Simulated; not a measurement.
# H4As2O8Cs2, a composed functional: a self-consistent calculation at fixed positions

Program: an electronic-structure code (development build), plane waves with its own PAW datasets. The cell is a known structure type with other elements put in, at an estimated volume. It was generated, and needn't be a real material.

## Input

Lengths are in Å, energies in eV and positions fractional. Keys for the starting density, mixing and convergence are left out.

```yaml
crystal:
  lattice:
    - [8.119691, 0.0, 0.0]
    - [0.0, 6.544229, 0.0]
    - [-1.527223, 0.0, 4.776784]
  atoms:
    - { symbol: H, position: [0.353342, 0.749308, 0.180926] }
    - { symbol: H, position: [0.646658, 0.249308, 0.819074] }
    - { symbol: As, position: [0.23901, 0.763, 0.5288] }
    - { symbol: As, position: [0.76099, 0.263, 0.4712] }
    - { symbol: H, position: [0.0, 0.5, 0.5] }
    - { symbol: H, position: [0.0, 0.0, 0.5] }
    - { symbol: O, position: [0.3237, 0.7556, 0.8463] }
    - { symbol: O, position: [0.6763, 0.2556, 0.1537] }
    - { symbol: O, position: [0.3942, 0.753, 0.3894] }
    - { symbol: O, position: [0.6058, 0.253, 0.6106] }
    - { symbol: Cs, position: [0.26471, 0.25, 0.03156] }
    - { symbol: Cs, position: [0.73529, 0.75, 0.96844] }
    - { symbol: O, position: [0.124, 0.942, 0.4007] }
    - { symbol: O, position: [0.876, 0.442, 0.5993] }
    - { symbol: O, position: [0.136, 0.546, 0.433] }
    - { symbol: O, position: [0.864, 0.046, 0.567] }
kpoints:
  mp_grid: { grid: [3, 3, 4], shift: [0.5, 0.0, 0.5] }
magnetization:
  spin_polarized: false
scf:
  occupations: { method: fermi_dirac }
  lower_state_search: "off"
hamiltonian:
  pseudopotentials: { kind: paw }
  xc:
    exchange: { pbe: { weight: 1.0, kappa: 1.197, mu: 0.1889 } }
    correlation: { pbe: { weight: 1.0, beta: 0.0519 } }
basis:
  ecutwfc: 420
```

## Result

- Free energy: -25598.4480 eV per cell, -1599.9030 eV per atom (its zero depends on the PAW datasets)
- Energy extrapolated to zero smearing: -25598.4480 eV per cell
- Valence electrons: 100
- k-points at the start of the run: 12
- Spin: not polarised

Electrons near each atom are the smooth valence density's integral over a sphere (radii in Å: H 0.66, As 1.40, O 0.95, Cs 1.40). The spheres may overlap, only waves up to 11 Å⁻¹ are summed, and the values aren't ionic charges.

| Atom | Electrons |
|---|---|
| H 1 | 0.99 |
| H 2 | 0.99 |
| As 3 | 18.85 |
| As 4 | 18.85 |
| H 5 | 0.66 |
| H 6 | 0.66 |
| O 7 | 5.99 |
| O 8 | 5.99 |
| O 9 | 6.05 |
| O 10 | 6.05 |
| Cs 11 | 6.69 |
| Cs 12 | 6.69 |
| O 13 | 6.06 |
| O 14 | 6.06 |
| O 15 | 5.88 |
| O 16 | 5.88 |

Long-wave Fourier components of the smooth valence density, as its integral over the cell times exp(-iG·r), in electrons:

| h k l | d, Å | Re | Im |
|---|---|---|---|
| 1 0 0 | 7.734 | 2.76 | 0.00 |
| 1 1 0 | 4.996 | 36.0 | -1.68 |
| 1 -1 0 | 4.996 | -36.0 | -1.68 |
| 0 0 1 | 4.777 | -34.8 | 0.00 |
| 1 0 -1 | 4.764 | -10.6 | 0.00 |
| 2 0 0 | 3.867 | -35.2 | 0.00 |
| 0 1 1 | 3.858 | -3.30 | -1.10 |
| 0 1 -1 | 3.858 | 3.30 | 1.10 |
| 1 1 -1 | 3.852 | -34.1 | 1.68 |
| 1 -1 -1 | 3.852 | 34.1 | 1.68 |
| 1 0 1 | 3.603 | -14.2 | 0.00 |
| 2 0 -1 | 3.587 | 16.3 | 0.00 |
| 2 1 0 | 3.329 | -7.81 | 0.38 |
| 2 -1 0 | 3.329 | 7.81 | 0.38 |

This state isn't known to be the ground state.
